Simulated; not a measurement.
# Ir6Zr2, r2SCAN: a self-consistent calculation at fixed positions

Program: an electronic-structure code (development build), plane waves with its own PAW datasets. The cell is a known structure type with other elements put in, then strained and with its atoms displaced. It was generated, and needn't be a real material.

## Input

Lengths are in Å, energies in eV and positions fractional. Keys for the starting density, mixing and convergence are left out.

```yaml
crystal:
  lattice:
    - [5.450784, 0.118456, -0.144962]
    - [-2.622806, 4.774889, 0.076204]
    - [-0.117504, 0.003485, 4.518085]
  atoms:
    - { symbol: Ir, position: [0.811626, 0.612278, 0.196875] }
    - { symbol: Ir, position: [0.202213, 0.818215, 0.780106] }
    - { symbol: Ir, position: [0.393143, 0.169623, 0.233578] }
    - { symbol: Ir, position: [0.183159, 0.354596, 0.76836] }
    - { symbol: Ir, position: [0.803889, 0.075491, 0.231185] }
    - { symbol: Ir, position: [0.627756, 0.795613, 0.743011] }
    - { symbol: Zr, position: [0.366835, 0.668433, 0.221044] }
    - { symbol: Zr, position: [0.647772, 0.293539, 0.726032] }
kpoints:
  mp_grid: { grid: [4, 4, 4], shift: [0.0, 0.5, 0.0] }
magnetization:
  spin_polarized: false
scf:
  occupations: { method: fermi_dirac }
  lower_state_search: "off"
hamiltonian:
  pseudopotentials: { kind: paw }
  xc: r2scan
basis:
  ecutwfc: 500
```

## Result

- Free energy: -80082.1686 eV per cell, -10010.2711 eV per atom (its zero depends on the PAW datasets)
- Energy extrapolated to zero smearing: -80082.0859 eV per cell
- Valence electrons: 126
- k-points at the start of the run: 32
- Spin: not polarised

Electrons near each atom are the smooth valence density's integral over a sphere (radii in Å: Ir 1.40, Zr 1.40). The spheres may overlap, only waves up to 11 Å⁻¹ are summed, and the values aren't ionic charges.

| Atom | Electrons |
|---|---|
| Ir 1 | 16.41 |
| Ir 2 | 16.51 |
| Ir 3 | 16.50 |
| Ir 4 | 16.35 |
| Ir 5 | 16.41 |
| Ir 6 | 16.63 |
| Zr 7 | 11.03 |
| Zr 8 | 10.67 |

Long-wave Fourier components of the smooth valence density, as the integral over the cell of the density times exp(-iG·r), in electrons:

| h k l | d, Å | Re | Im |
|---|---|---|---|
| 1 0 0 | 4.831 | -12.3 | 1.85 |
| 0 1 0 | 4.831 | 2.79 | 4.58 |
| 1 -1 0 | 4.656 | -0.52 | 3.26 |
| 0 0 1 | 4.513 | 11.0 | 0.59 |
| 1 0 -1 | 3.375 | -13.3 | -2.90 |
| 1 -1 -1 | 3.319 | 10.3 | 1.03 |
| 0 1 1 | 3.303 | -8.75 | -1.51 |
| 0 1 -1 | 3.293 | 5.82 | 7.87 |
| 1 0 1 | 3.226 | 17.0 | 0.19 |
| 1 -1 1 | 3.168 | -9.81 | -4.74 |
| 1 1 0 | 2.825 | -7.76 | 3.19 |
| 2 -1 0 | 2.721 | -3.80 | 6.77 |
| 1 -2 0 | 2.721 | -2.60 | 6.23 |
| 1 1 -1 | 2.421 | -6.35 | -1.56 |

This state isn't known to be the ground state.
